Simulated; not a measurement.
# Li4Ca2, PBE: a self-consistent calculation at fixed positions

Program: an electronic-structure code (development build), plane waves with its own PAW datasets. The cell matches entry 1536964 of the Crystallography Open Database, at 1.001 times its volume per atom.

## Input

Lengths are in Å, energies in eV and positions fractional. Keys for the starting density, mixing and convergence are left out.

```yaml
crystal:
  lattice:
    - [0.0, 4.429841, 4.429841]
    - [4.429841, 0.0, 4.429841]
    - [4.429841, 4.429841, 0.0]
  atoms:
    - { symbol: Li, position: [0.625, 0.625, 0.625] }
    - { symbol: Li, position: [0.125, 0.625, 0.625] }
    - { symbol: Li, position: [0.625, 0.625, 0.125] }
    - { symbol: Li, position: [0.625, 0.125, 0.625] }
    - { symbol: Ca, position: [0.0, 0.0, 0.0] }
    - { symbol: Ca, position: [0.25, 0.25, 0.25] }
kpoints:
  mp_grid: { grid: [4, 4, 4], shift: [0.0, 0.0, 0.0] }
magnetization:
  spin_polarized: false
scf:
  occupations: { method: fermi_dirac }
  lower_state_search: "off"
hamiltonian:
  pseudopotentials: { kind: paw }
  xc: pbe
basis:
  ecutwfc: 420
```

## Result

- Free energy: -4452.5838 eV per cell, -742.0973 eV per atom (its zero depends on the PAW datasets)
- Energy extrapolated to zero smearing: -4452.4975 eV per cell
- Valence electrons: 32
- k-points at the start of the run: 8
- Spin: not polarised

Electrons near each atom are the smooth valence density's integral over a sphere (radii in Å: Li 1.40, Ca 1.40). The spheres may overlap, only waves up to 11 Å⁻¹ are summed, and the values aren't ionic charges.

| Atom | Electrons |
|---|---|
| Li 1 | 2.47 |
| Li 2 | 2.47 |
| Li 3 | 2.47 |
| Li 4 | 2.47 |
| Ca 5 | 8.31 |
| Ca 6 | 8.31 |

Long-wave Fourier components of the smooth valence density, as its integral over the cell times exp(-iG·r), in electrons:

| h k l | d, Å | Re | Im |
|---|---|---|---|
| 0 0 1 | 5.115 | 4.31 | -4.31 |
| 0 1 0 | 5.115 | 4.31 | -4.31 |
| 1 0 0 | 5.115 | 4.31 | -4.31 |
| 1 1 1 | 5.115 | 4.31 | 4.31 |
| 0 1 -1 | 3.132 | 11.4 | 0.00 |
| 1 0 -1 | 3.132 | 11.4 | 0.00 |
| 1 1 2 | 3.132 | 11.4 | 0.00 |
| 1 2 1 | 3.132 | 11.4 | 0.00 |
| 1 -1 0 | 3.132 | 11.4 | 0.00 |
| 2 1 1 | 3.132 | 11.4 | 0.00 |
| 0 1 2 | 2.671 | 7.44 | 7.44 |
| 0 2 1 | 2.671 | 7.44 | 7.44 |
| 1 0 2 | 2.671 | 7.44 | 7.44 |
| 1 2 2 | 2.671 | 7.44 | -7.44 |

This state isn't known to be the ground state.
